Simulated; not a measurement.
# PdCl4Cs2, PBEsol: a self-consistent calculation at fixed positions

Program: an electronic-structure code (development build), plane waves with its own PAW datasets. The cell is a known structure type with other elements put in, at an estimated volume. It was generated, and needn't be a real material.

## Input

Lengths are in Å, energies in eV and positions fractional. Keys for the starting density, mixing and convergence are left out.

```yaml
crystal:
  lattice:
    - [7.529527, 0.0, 0.0]
    - [0.0, 7.529527, 0.0]
    - [0.0, 0.0, 4.501108]
  atoms:
    - { symbol: Pd, position: [0.0, 0.0, 0.0] }
    - { symbol: Cl, position: [0.2278, 0.2278, 0.0] }
    - { symbol: Cl, position: [0.7722, 0.2278, 0.0] }
    - { symbol: Cl, position: [0.7722, 0.7722, 0.0] }
    - { symbol: Cl, position: [0.2278, 0.7722, 0.0] }
    - { symbol: Cs, position: [0.0, 0.5, 0.5] }
    - { symbol: Cs, position: [0.5, 0.0, 0.5] }
kpoints:
  mp_grid: { grid: [3, 3, 4], shift: [0.0, 0.0, 0.0] }
magnetization:
  spin_polarized: false
scf:
  occupations: { method: cold, width: 0.0252 }
  lower_state_search: "off"
hamiltonian:
  pseudopotentials: { kind: paw }
  xc: pbesol
basis:
  ecutwfc: 420
```

## Result

- Free energy: -22331.0690 eV per cell, -3190.1527 eV per atom (its zero depends on the PAW datasets)
- Energy extrapolated to zero smearing: -22331.0690 eV per cell
- Valence electrons: 64
- k-points at the start of the run: 9
- Spin: not polarised

Electrons near each atom are the smooth valence density's integral over a sphere (radii in Å: Pd 1.40, Cl 1.28, Cs 1.40). The spheres may overlap, only waves up to 11 Å⁻¹ are summed, and the values aren't ionic charges.

| Atom | Electrons |
|---|---|
| Pd 1 | 17.12 |
| Cl 2 | 6.17 |
| Cl 3 | 6.17 |
| Cl 4 | 6.17 |
| Cl 5 | 6.17 |
| Cs 6 | 6.69 |
| Cs 7 | 6.69 |

Long-wave Fourier components of the smooth valence density, as its integral over the cell times exp(-iG·r), in electrons:

| h k l | d, Å | Re | Im |
|---|---|---|---|
| 0 1 0 | 7.529 | 20.2 | 0.00 |
| 1 0 0 | 7.529 | 20.2 | 0.00 |
| 1 1 0 | 5.324 | 3.61 | 0.00 |
| 1 -1 0 | 5.324 | 3.61 | 0.00 |
| 0 0 1 | 4.501 | 24.8 | 0.00 |
| 0 1 1 | 3.863 | 16.1 | 0.00 |
| 0 1 -1 | 3.863 | 16.1 | 0.00 |
| 1 0 1 | 3.863 | 16.1 | 0.00 |
| 1 0 -1 | 3.863 | 16.1 | 0.00 |
| 0 2 0 | 3.765 | 4.57 | 0.00 |
| 2 0 0 | 3.765 | 4.57 | 0.00 |
| 1 1 1 | 3.437 | 20.6 | 0.00 |
| 1 1 -1 | 3.437 | 20.6 | 0.00 |
| 1 -1 1 | 3.437 | 20.6 | 0.00 |

This state isn't known to be the ground state.
